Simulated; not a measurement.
# Se8SnMo6, a composed functional: a self-consistent calculation at fixed positions

Program: an electronic-structure code (development build), plane waves with its own PAW datasets. The cell is a known structure type with other elements put in, then strained and with its atoms displaced. It was generated, and needn't be a real material.

## Input

Lengths are in Å, energies in eV and positions fractional. Keys for the starting density, mixing and convergence are left out.

```yaml
crystal:
  lattice:
    - [6.751783, 0.170282, -0.052381]
    - [0.205637, 6.660455, 0.03275]
    - [-0.016135, 0.068606, 6.783572]
  atoms:
    - { symbol: Se, position: [0.385498, 0.105933, 0.750838] }
    - { symbol: Se, position: [0.736979, 0.400616, 0.113946] }
    - { symbol: Se, position: [0.130868, 0.744609, 0.379988] }
    - { symbol: Se, position: [0.640161, 0.895279, 0.288204] }
    - { symbol: Se, position: [0.255398, 0.632146, 0.894242] }
    - { symbol: Se, position: [0.894436, 0.250789, 0.599501] }
    - { symbol: Se, position: [0.2398, 0.228971, 0.273488] }
    - { symbol: Se, position: [0.727491, 0.756063, 0.753393] }
    - { symbol: Sn, position: [0.99484, 0.997296, 0.007631] }
    - { symbol: Mo, position: [0.224822, 0.401171, 0.574623] }
    - { symbol: Mo, position: [0.547067, 0.217415, 0.418916] }
    - { symbol: Mo, position: [0.434226, 0.556406, 0.222316] }
    - { symbol: Mo, position: [0.748805, 0.593127, 0.44673] }
    - { symbol: Mo, position: [0.424885, 0.755747, 0.581302] }
    - { symbol: Mo, position: [0.596903, 0.457946, 0.761436] }
kpoints:
  mp_grid: { grid: [3, 3, 3], shift: [0.5, 0.0, 0.5] }
magnetization:
  spin_polarized: false
scf:
  occupations: { method: gaussian, width: 0.0792 }
  lower_state_search: "off"
hamiltonian:
  pseudopotentials: { kind: paw }
  xc: { exchange: slater, correlation: pbe }
total_charge: -2
basis:
  ecutwfc: 420
```

## Result

- Free energy: -77342.0810 eV per cell, -5156.1387 eV per atom (its zero depends on the PAW datasets)
- Energy extrapolated to zero smearing: -77342.0809 eV per cell
- Valence electrons: 228
- k-points at the start of the run: 14
- Spin: not polarised

Electrons near each atom are the smooth valence density's integral over a sphere (radii in Å: Se 1.40, Sn 1.40, Mo 1.40). The spheres may overlap, only waves up to 11 Å⁻¹ are summed, and the values aren't ionic charges.

| Atom | Electrons |
|---|---|
| Se 1 | 15.20 |
| Se 2 | 15.32 |
| Se 3 | 15.25 |
| Se 4 | 15.44 |
| Se 5 | 15.21 |
| Se 6 | 15.23 |
| Se 7 | 15.48 |
| Se 8 | 15.73 |
| Sn 9 | 12.07 |
| Mo 10 | 13.06 |
| Mo 11 | 13.15 |
| Mo 12 | 13.05 |
| Mo 13 | 13.26 |
| Mo 14 | 13.30 |
| Mo 15 | 13.22 |

Long-wave Fourier components of the smooth valence density, as its integral over the cell times exp(-iG·r), in electrons:

| h k l | d, Å | Re | Im |
|---|---|---|---|
| 0 0 1 | 6.783 | -34.1 | -0.36 |
| 1 0 0 | 6.743 | -31.6 | 0.39 |
| 0 1 0 | 6.652 | -25.1 | 3.40 |
| 1 1 0 | 4.875 | 7.63 | -7.38 |
| 1 0 -1 | 4.808 | 10.3 | 3.30 |
| 0 1 1 | 4.787 | 1.13 | 1.63 |
| 1 0 1 | 4.757 | 9.60 | -2.01 |
| 0 1 -1 | 4.713 | 8.47 | 5.58 |
| 1 -1 0 | 4.608 | 14.5 | 1.39 |
| 1 1 1 | 3.965 | 34.1 | -1.06 |
| 1 1 -1 | 3.952 | 14.0 | 4.31 |
| 1 -1 -1 | 3.844 | 13.2 | -3.08 |
| 1 -1 1 | 3.780 | 6.66 | -7.47 |
| 0 0 2 | 3.391 | -22.9 | 5.49 |

This state isn't known to be the ground state.
